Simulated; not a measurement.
# Yb2Bi2Au2, r2SCAN: a self-consistent calculation at fixed positions

Program: an electronic-structure code (development build), plane waves with its own PAW datasets. The cell is strained, with displaced atoms. It was generated, and needn't be a real material.

## Input

Lengths are in Å, energies in eV and positions fractional. Keys for the starting density, mixing and convergence are left out.

```yaml
crystal:
  lattice:
    - [-3.329572, 6.781415, 3.283815]
    - [3.37759, -0.061431, 3.454694]
    - [3.392728, 3.460569, -0.076568]
  atoms:
    - { symbol: Yb, position: [0.12652, 0.381054, 0.228809] }
    - { symbol: Yb, position: [0.627373, 0.873684, 0.244224] }
    - { symbol: Bi, position: [0.252852, 0.739775, 0.492722] }
    - { symbol: Bi, position: [0.73361, 0.230323, 0.507152] }
    - { symbol: Au, position: [0.020213, 0.01147, 0.004754] }
    - { symbol: Au, position: [0.502632, 0.512342, 0.977164] }
kpoints:
  mp_grid: { grid: [3, 4, 5], shift: [0.5, 0.5, 0.0] }
magnetization:
  spin_polarized: false
scf:
  occupations: { method: cold, width: 0.0158 }
  lower_state_search: standard
hamiltonian:
  pseudopotentials: { kind: paw }
  xc: r2scan
basis:
  ecutwfc: 500
```

## Result

- Free energy: -78762.7536 eV per cell, -13127.1256 eV per atom (its zero depends on the PAW datasets)
- Energy extrapolated to zero smearing: -78762.7536 eV per cell
- Valence electrons: 116
- k-points at the start of the run: 30
- Spin: not polarised

Electrons near each atom are the smooth valence density's integral over a sphere (radii in Å: Yb 1.40, Bi 1.40, Au 1.40). The spheres may overlap, only waves up to 11 Å⁻¹ are summed, and the values aren't ionic charges.

| Atom | Electrons |
|---|---|
| Yb 1 | 22.18 |
| Yb 2 | 22.19 |
| Bi 3 | 13.00 |
| Bi 4 | 13.01 |
| Au 5 | 17.85 |
| Au 6 | 17.84 |

Long-wave Fourier components of the smooth valence density, as its integral over the cell times exp(-iG·r), in electrons:

| h k l | d, Å | Re | Im |
|---|---|---|---|
| 1 0 0 | 7.740 | -1.68 | -1.92 |
| 1 0 1 | 4.207 | 1.75 | -5.45 |
| 0 1 0 | 4.201 | 0.01 | 0.78 |
| 0 1 1 | 4.082 | -0.35 | -3.15 |
| 0 0 1 | 4.022 | 11.3 | -36.0 |
| 1 -1 0 | 3.998 | 8.15 | 38.8 |
| 1 1 1 | 3.907 | 5.95 | 32.0 |
| 2 0 0 | 3.870 | 7.10 | -42.9 |
| 1 1 0 | 3.447 | 8.36 | -0.41 |
| 2 0 1 | 3.438 | 8.27 | -2.83 |
| 1 -1 -1 | 3.373 | 8.56 | 0.58 |
| 1 0 -1 | 3.155 | 2.86 | -0.39 |
| 2 -1 0 | 3.134 | 0.67 | -2.11 |
| 2 1 1 | 3.095 | 0.20 | -3.64 |

This state isn't known to be the ground state.
